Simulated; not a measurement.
# OCH3, PBE0: a self-consistent calculation at fixed positions

Program: an electronic-structure code (development build), plane waves with its own PAW datasets. The system is an isolated atom, molecule or cluster in a periodic box.

## Input

Lengths are in Å, energies in eV and positions fractional. Keys for the starting density, mixing and convergence are left out.

```yaml
crystal:
  lattice:
    - [9.172835, 0.0, 0.0]
    - [0.0, 9.195088, 0.0]
    - [0.0, 0.0, 9.671569]
  atoms:
    - { symbol: O, position: [0.445523027, 0.571048273, 0.54361345] }
    - { symbol: C, position: [0.508044848, 0.459514643, 0.46893493], spin: 1.0 }
    - { symbol: H, position: [0.51970561, 0.600503675, 0.61164495] }
    - { symbol: H, position: [0.424533335, 0.399496325, 0.423827805] }
    - { symbol: H, position: [0.575466665, 0.49773647, 0.38835505] }
kpoints:
  mp_grid: { grid: [1, 1, 1], shift: [0, 0, 0] }
magnetization:
  spin_polarized: true
scf:
  occupations: { method: gaussian, width: 0.0862 }
hamiltonian:
  pseudopotentials: { kind: paw }
  xc: pbe0
basis:
  ecutwfc: 420
```

## Result

- Free energy: -863.6895 eV per cell, -172.7379 eV per atom (its zero depends on the PAW datasets)
- Valence electrons: 13
- k-points at the start of the run: 1
- Spin: collinear
- Total spin moment of the cell: about 1.0 μB

Electrons near each atom are the smooth valence density's integral over a sphere (radii in Å: O 0.95, C 1.06, H 0.66). The spheres may overlap, only waves up to 11 Å⁻¹ are summed, and the values aren't ionic charges. The spin moments are the program's own, from other spheres that don't overlap.

| Atom | Electrons | Spin moment, μB |
|---|---|---|
| O 1 | 5.99 | 0.05 |
| C 2 | 4.59 | 0.15 |
| H 3 | 1.01 | 0.01 |
| H 4 | 0.95 | 0.00 |
| H 5 | 0.93 | 0.01 |

Long-wave Fourier components of the smooth valence density, as its integral over the cell times exp(-iG·r), in electrons:

| h k l | d, Å | Re | Im |
|---|---|---|---|
| 0 0 1 | 9.672 | -11.7 | 0.38 |
| 0 1 0 | 9.195 | -11.3 | 1.51 |
| 1 0 0 | 9.173 | -11.8 | -1.77 |
| 0 1 1 | 6.664 | 8.85 | -1.63 |
| 0 1 -1 | 6.664 | 11.5 | -1.13 |
| 1 0 1 | 6.655 | 11.3 | 1.31 |
| 1 0 -1 | 6.655 | 10.0 | 2.07 |
| 1 1 0 | 6.494 | 11.0 | 0.08 |
| 1 -1 0 | 6.494 | 9.62 | 2.83 |
| 1 1 1 | 5.391 | -9.32 | 0.40 |
| 1 1 -1 | 5.391 | -10.6 | -0.69 |
| 1 -1 1 | 5.391 | -10.4 | -2.70 |
| 1 -1 -1 | 5.391 | -6.82 | -2.61 |
| 0 0 2 | 4.836 | 8.43 | -0.82 |

This state isn't known to be the ground state.
